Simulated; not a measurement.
# Pb4Cl4F4, a composed functional: a self-consistent calculation at fixed positions

Program: an electronic-structure code (development build), plane waves with its own PAW datasets. The cell is a slab in vacuum. It was generated, and needn't be a real material.

## Input

Lengths are in Å, energies in eV and positions fractional. Keys for the starting density, mixing and convergence are left out.

```yaml
crystal:
  lattice:
    - [5.829726, 0.0, 0.0]
    - [-0.161547, 7.184738, 0.0]
    - [0.0, 0.0, 21.61576876]
  atoms:
    - { symbol: Pb, position: [0.11127, 0.206228, 0.46508023] }
    - { symbol: Pb, position: [0.64449, 0.241399, 0.59692581] }
    - { symbol: Pb, position: [0.647336, 0.786183, 0.46924171] }
    - { symbol: Pb, position: [0.117609, 0.791969, 0.60676856] }
    - { symbol: Cl, position: [0.158658, 0.660938, 0.47209369] }
    - { symbol: Cl, position: [0.707754, 0.682966, 0.60062507] }
    - { symbol: Cl, position: [0.626684, 0.388056, 0.46840729] }
    - { symbol: Cl, position: [0.112221, 0.330568, 0.60523136] }
    - { symbol: F, position: [0.392219, 0.991399, 0.39323145] }
    - { symbol: F, position: [0.893578, 0.015259, 0.53731937] }
    - { symbol: F, position: [0.859229, 0.995127, 0.39462491] }
    - { symbol: F, position: [0.345724, 0.991958, 0.55102099] }
kpoints:
  mp_grid: { grid: [3, 3, 1], shift: [0.5, 0.0, 0.0] }
magnetization:
  spin_polarized: false
scf:
  occupations: { method: cold, width: 0.0962 }
  lower_state_search: "off"
hamiltonian:
  pseudopotentials: { kind: paw }
  xc:
    exchange: { pbe: { weight: 1.0, kappa: 1.065, mu: 0.1009 } }
    correlation: lda
efield:
  axis: 3
  dipole_correction: true
  amplitude: 0.177
basis:
  ecutwfc: 420
```

## Result

- Free energy: -54700.0418 eV per cell, -4558.3368 eV per atom (its zero depends on the PAW datasets)
- Energy extrapolated to zero smearing: -54700.0418 eV per cell
- Valence electrons: 112
- k-points at the start of the run: 5
- Spin: not polarised

Electrons near each atom are the smooth valence density's integral over a sphere (radii in Å: Pb 1.40, Cl 1.28, F 0.96). The spheres may overlap, only waves up to 11 Å⁻¹ are summed, and the values aren't ionic charges.

| Atom | Electrons |
|---|---|
| Pb 1 | 11.69 |
| Pb 2 | 11.71 |
| Pb 3 | 11.74 |
| Pb 4 | 11.83 |
| Cl 5 | 6.15 |
| Cl 6 | 6.26 |
| Cl 7 | 6.15 |
| Cl 8 | 6.20 |
| F 9 | 6.58 |
| F 10 | 6.68 |
| F 11 | 6.59 |
| F 12 | 6.67 |

Long-wave Fourier components of the smooth valence density, as its integral over the cell times exp(-iG·r), in electrons:

| h k l | d, Å | Re | Im |
|---|---|---|---|
| 0 0 1 | 21.616 | -98.0 | 11.4 |
| 0 0 2 | 10.808 | 62.4 | -16.1 |
| 0 0 3 | 7.205 | -20.8 | 11.3 |
| 0 1 0 | 7.185 | 23.4 | 1.60 |
| 0 1 1 | 6.818 | -20.3 | -6.98 |
| 0 1 -1 | 6.818 | -20.1 | 4.57 |
| 0 1 2 | 5.983 | 11.6 | 7.84 |
| 0 1 -2 | 5.983 | 12.1 | -7.14 |
| 1 0 0 | 5.828 | 5.78 | 3.65 |
| 1 0 1 | 5.627 | -4.60 | 0.08 |
| 1 0 -1 | 5.627 | -4.87 | -6.82 |
| 0 0 4 | 5.404 | -10.7 | 0.16 |
| 1 0 2 | 5.130 | 2.21 | -2.29 |
| 1 0 -2 | 5.130 | 2.32 | 7.38 |

This state isn't known to be the ground state.
